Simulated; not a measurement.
# Ag2Ga2Yb2, a composed functional: a self-consistent calculation at fixed positions

Program: an electronic-structure code (development build), plane waves with its own PAW datasets. The cell is a known structure type with other elements put in, then strained and with its atoms displaced. It was generated, and needn't be a real material.

## Input

Lengths are in Å, energies in eV and positions fractional. Keys for the starting density, mixing and convergence are left out.

```yaml
crystal:
  lattice:
    - [2.071122, 3.665356, -0.015455]
    - [-2.033095, 3.6434, -0.00573]
    - [-0.017829, -0.022423, 7.704091]
  atoms:
    - { symbol: Ag, position: [0.370658, 0.425804, 0.754849] }
    - { symbol: Ag, position: [0.596085, 0.720705, 0.211185] }
    - { symbol: Ga, position: [0.335813, 0.381046, 0.257101] }
    - { symbol: Ga, position: [0.787583, 0.616103, 0.71443] }
    - { symbol: Yb, position: [0.030916, 0.005759, 0.997929] }
    - { symbol: Yb, position: [0.95175, 0.990151, 0.501177] }
kpoints:
  mp_grid: { grid: [5, 5, 3], shift: [0.0, 0.5, 0.0] }
magnetization:
  spin_polarized: false
scf:
  occupations: { method: fermi_dirac }
  lower_state_search: "off"
hamiltonian:
  pseudopotentials: { kind: paw }
  xc:
    exchange: { pbe: { weight: 1.0, kappa: 0.472, mu: 0.2735 } }
    correlation: pbesol
basis:
  ecutwfc: 420
```

## Result

- Free energy: -50569.4506 eV per cell, -8428.2418 eV per atom (its zero depends on the PAW datasets)
- Energy extrapolated to zero smearing: -50569.3367 eV per cell
- Valence electrons: 112
- k-points at the start of the run: 38
- Spin: not polarised

Electrons near each atom are the smooth valence density's integral over a sphere (radii in Å: Ag 1.40, Ga 1.40, Yb 1.40). The spheres may overlap, only waves up to 11 Å⁻¹ are summed, and the values aren't ionic charges.

| Atom | Electrons |
|---|---|
| Ag 1 | 18.59 |
| Ag 2 | 18.52 |
| Ga 3 | 12.54 |
| Ga 4 | 12.72 |
| Yb 5 | 22.19 |
| Yb 6 | 22.19 |

Long-wave Fourier components of the smooth valence density, as its integral over the cell times exp(-iG·r), in electrons:

| h k l | d, Å | Re | Im |
|---|---|---|---|
| 0 0 1 | 7.704 | 1.57 | 0.68 |
| 0 0 2 | 3.852 | -9.79 | -9.34 |
| 1 1 0 | 3.654 | 22.8 | 7.14 |
| 1 0 0 | 3.595 | 10.9 | 0.81 |
| 0 1 0 | 3.562 | 6.10 | 7.89 |
| 1 1 -1 | 3.309 | 11.5 | -15.8 |
| 1 1 1 | 3.294 | -8.78 | -8.12 |
| 1 0 -1 | 3.266 | -2.57 | -17.6 |
| 1 0 1 | 3.249 | -2.95 | 0.31 |
| 0 1 1 | 3.235 | 6.99 | -8.95 |
| 0 1 -1 | 3.232 | -5.05 | 9.29 |
| 1 1 -2 | 2.659 | 46.0 | -9.12 |
| 1 1 2 | 2.643 | 29.5 | 1.73 |
| 1 0 -2 | 2.637 | 39.9 | 1.13 |

This state isn't known to be the ground state.
